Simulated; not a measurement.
# AgCl, r2SCAN: a self-consistent calculation at fixed positions

Program: an electronic-structure code (development build), plane waves with its own PAW datasets. The cell is strained, with displaced atoms. It was generated, and needn't be a real material.

## Input

Lengths are in Å, energies in eV and positions fractional. Keys for the starting density, mixing and convergence are left out.

```yaml
crystal:
  lattice:
    - [-0.054794, 2.65754, 2.78193]
    - [2.727941, 0.013856, 2.71328]
    - [2.816692, 2.677641, -0.074895]
  atoms:
    - { symbol: Ag, position: [0.990037, 0.996344, 0.024089] }
    - { symbol: Cl, position: [0.486246, 0.493098, 0.545436] }
kpoints:
  mp_grid: { grid: [6, 6, 6], shift: [0.0, 0.5, 0.0] }
magnetization:
  spin_polarized: false
scf:
  occupations: { method: gaussian, width: 0.0272 }
  lower_state_search: "off"
hamiltonian:
  pseudopotentials: { kind: paw }
  xc: r2scan
basis:
  ecutwfc: 500
```

## Result

- Free energy: -8688.7272 eV per cell, -4344.3636 eV per atom (its zero depends on the PAW datasets)
- Energy extrapolated to zero smearing: -8688.7272 eV per cell
- Valence electrons: 26
- k-points at the start of the run: 108
- Spin: not polarised

Electrons near each atom are the smooth valence density's integral over a sphere (radii in Å: Ag 1.40, Cl 1.28). The spheres may overlap, only waves up to 11 Å⁻¹ are summed, and the values aren't ionic charges.

| Atom | Electrons |
|---|---|
| Ag 1 | 17.89 |
| Cl 2 | 6.25 |

Long-wave Fourier components of the smooth valence density, as its integral over the cell times exp(-iG·r), in electrons:

| h k l | d, Å | Re | Im |
|---|---|---|---|
| 0 0 1 | 3.239 | 9.47 | -0.92 |
| 1 0 0 | 3.207 | 9.42 | 0.50 |
| 1 1 1 | 3.129 | 9.36 | -0.28 |
| 0 1 0 | 3.107 | 9.32 | 0.14 |
| 0 1 1 | 2.797 | 15.0 | -2.29 |
| 1 1 0 | 2.782 | 15.0 | 1.43 |
| 1 0 1 | 2.660 | 14.4 | -1.59 |
| 1 0 -1 | 2.025 | 9.77 | 2.35 |
| 1 1 2 | 1.940 | 9.05 | -2.27 |
| 0 1 -1 | 1.925 | 9.04 | 1.78 |
| 1 2 1 | 1.924 | 9.19 | -0.47 |
| 2 1 1 | 1.921 | 9.20 | -0.11 |
| 1 -1 0 | 1.916 | 9.15 | 0.37 |
| 0 1 2 | 1.708 | 5.81 | -1.50 |

This state isn't known to be the ground state.
